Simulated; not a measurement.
# F6O4Co2Cs2, r2SCAN: a self-consistent calculation at fixed positions

Program: an electronic-structure code (development build), plane waves with its own PAW datasets. The cell is a known structure type with other elements put in, at an estimated volume. It was generated, and needn't be a real material.

## Input

Lengths are in Å, energies in eV and positions fractional. Keys for the starting density, mixing and convergence are left out.

```yaml
crystal:
  lattice:
    - [0.0, 6.37089, 0.0]
    - [5.418759, 0.0, 0.0]
    - [2.709379, 3.185445, -6.967822]
  atoms:
    - { symbol: F, position: [0.5, 0.5, 0.5] }
    - { symbol: F, position: [0.5, 0.0, 0.5] }
    - { symbol: O, position: [0.313, 0.304, 0.874] }
    - { symbol: O, position: [0.313, 0.822, 0.874] }
    - { symbol: O, position: [0.687, 0.178, 0.126] }
    - { symbol: O, position: [0.687, 0.696, 0.126] }
    - { symbol: Co, position: [0.3864, 0.1364, 0.7272], spin: 3.0 }
    - { symbol: Co, position: [0.6136, 0.8636, 0.2728], spin: 3.0 }
    - { symbol: F, position: [0.698, 0.161, 0.678] }
    - { symbol: F, position: [0.124, 0.161, 0.678] }
    - { symbol: F, position: [0.302, 0.839, 0.322] }
    - { symbol: F, position: [0.876, 0.839, 0.322] }
    - { symbol: Cs, position: [0.8808, 0.6308, 0.7384] }
    - { symbol: Cs, position: [0.1192, 0.3692, 0.2616] }
kpoints:
  mp_grid: { grid: [3, 4, 3], shift: [0.0, 0.0, 0.5] }
magnetization:
  spin_polarized: true
scf:
  occupations: { method: fermi_dirac }
hamiltonian:
  pseudopotentials: { kind: paw }
  xc: r2scan
total_charge: -1
basis:
  ecutwfc: 500
```

## Result

- Free energy: -28758.5761 eV per cell, -2054.1840 eV per atom (its zero depends on the PAW datasets)
- Energy extrapolated to zero smearing: -28758.5088 eV per cell
- Valence electrons: 119
- k-points at the start of the run: 14
- Spin: collinear
- Total spin moment of the cell: about 6.9 μB

Electrons near each atom are the smooth valence density's integral over a sphere (radii in Å: F 0.96, O 0.95, Co 1.39, Cs 1.40). The spheres may overlap, only waves up to 11 Å⁻¹ are summed, and the values aren't ionic charges. The spin moments are the program's own, from other spheres that don't overlap.

| Atom | Electrons | Spin moment, μB |
|---|---|---|
| F 1 | 6.71 | 0.01 |
| F 2 | 6.71 | 0.01 |
| O 3 | 5.54 | 0.53 |
| O 4 | 5.54 | 0.53 |
| O 5 | 5.54 | 0.53 |
| O 6 | 5.54 | 0.53 |
| Co 7 | 18.47 | 1.79 |
| Co 8 | 18.47 | 1.79 |
| F 9 | 6.71 | 0.06 |
| F 10 | 6.71 | 0.06 |
| F 11 | 6.71 | 0.06 |
| F 12 | 6.71 | 0.06 |
| Cs 13 | 6.70 | 0.01 |
| Cs 14 | 6.70 | 0.01 |

Long-wave Fourier components of the smooth valence density, as its integral over the cell times exp(-iG·r), in electrons:

| h k l | d, Å | Re | Im |
|---|---|---|---|
| 0 0 1 | 6.968 | -14.9 | 0.00 |
| 1 0 0 | 5.794 | -30.2 | 0.00 |
| 1 0 1 | 5.794 | 30.2 | 0.00 |
| 0 1 0 | 5.050 | 26.3 | 0.00 |
| 0 1 1 | 5.050 | 26.3 | 0.00 |
| 1 0 2 | 3.753 | 14.7 | 0.00 |
| 1 0 -1 | 3.753 | -14.7 | 0.00 |
| 1 1 2 | 3.551 | 29.8 | 0.00 |
| 1 1 0 | 3.551 | -29.8 | 0.00 |
| 1 -1 1 | 3.551 | 29.8 | 0.00 |
| 1 -1 -1 | 3.551 | -29.8 | 0.00 |
| 0 1 2 | 3.527 | -38.8 | 0.00 |
| 0 1 -1 | 3.527 | -38.8 | 0.00 |
| 0 0 2 | 3.484 | -35.8 | 0.00 |

This state isn't known to be the ground state.
